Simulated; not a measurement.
# Mn4P6I2, r2SCAN: a self-consistent calculation at fixed positions

Program: an electronic-structure code (development build), plane waves with its own PAW datasets. The cell is a known structure type with other elements put in, then strained and with its atoms displaced. It was generated, and needn't be a real material.

## Input

Lengths are in Å, energies in eV and positions fractional. Keys for the starting density, mixing and convergence are left out.

```yaml
crystal:
  lattice:
    - [3.923137, 4.400914, -0.013035]
    - [3.892485, -4.373845, 0.013463]
    - [1.212578, 0.025226, -7.042648]
  atoms:
    - { symbol: Mn, position: [0.143915, 0.8515, 0.006599] }
    - { symbol: Mn, position: [0.855321, 0.137598, 0.501524] }
    - { symbol: Mn, position: [0.632667, 0.342143, 0.940576] }
    - { symbol: Mn, position: [0.361122, 0.637378, 0.415328] }
    - { symbol: P, position: [0.19324, 0.112961, 0.681459] }
    - { symbol: P, position: [0.108949, 0.18938, 0.186817] }
    - { symbol: P, position: [0.009675, 0.452843, 0.963019] }
    - { symbol: P, position: [0.469435, 0.028518, 0.446414] }
    - { symbol: P, position: [0.437105, 0.355096, 0.243569] }
    - { symbol: P, position: [0.343691, 0.425966, 0.736543] }
    - { symbol: I, position: [0.60502, 0.853342, 0.942732] }
    - { symbol: I, position: [0.85066, 0.599916, 0.455738] }
kpoints:
  mp_grid: { grid: [3, 3, 3], shift: [0.5, 0.0, 0.5] }
magnetization:
  spin_polarized: false
scf:
  occupations: { method: fermi_dirac, width: 0.0101 }
  lower_state_search: "off"
hamiltonian:
  pseudopotentials: { kind: paw }
  xc: r2scan
basis:
  ecutwfc: 500
```

## Result

- Free energy: -35219.6861 eV per cell, -2934.9738 eV per atom (its zero depends on the PAW datasets)
- Energy extrapolated to zero smearing: -35219.6834 eV per cell
- Valence electrons: 124
- k-points at the start of the run: 14
- Spin: not polarised

Electrons near each atom are the smooth valence density's integral over a sphere (radii in Å: Mn 1.40, P 1.39, I 1.40). The spheres may overlap, only waves up to 11 Å⁻¹ are summed, and the values aren't ionic charges.

| Atom | Electrons |
|---|---|
| Mn 1 | 14.21 |
| Mn 2 | 14.28 |
| Mn 3 | 14.48 |
| Mn 4 | 14.48 |
| P 5 | 4.80 |
| P 6 | 4.72 |
| P 7 | 4.68 |
| P 8 | 4.69 |
| P 9 | 4.94 |
| P 10 | 4.82 |
| I 11 | 15.07 |
| I 12 | 15.07 |

Long-wave Fourier components of the smooth valence density, as its integral over the cell times exp(-iG·r), in electrons:

| h k l | d, Å | Re | Im |
|---|---|---|---|
| 0 0 1 | 7.043 | 0.36 | -1.73 |
| 1 0 0 | 5.805 | -5.26 | 8.72 |
| 0 1 0 | 5.772 | -3.65 | 7.07 |
| 1 0 1 | 4.801 | -18.2 | -7.90 |
| 0 1 1 | 4.761 | 17.1 | 9.13 |
| 1 -1 0 | 4.387 | -5.87 | 0.38 |
| 0 1 -1 | 4.217 | 5.60 | -2.17 |
| 1 0 -1 | 4.215 | -4.95 | -1.08 |
| 1 1 0 | 3.851 | 18.0 | -4.61 |
| 1 -1 1 | 3.734 | -0.65 | -17.9 |
| 1 -1 -1 | 3.714 | -3.15 | -18.4 |
| 1 1 1 | 3.650 | 0.37 | -1.76 |
| 0 0 2 | 3.521 | 50.8 | 28.5 |
| 1 0 2 | 3.204 | -4.78 | 2.72 |

This state isn't known to be the ground state.
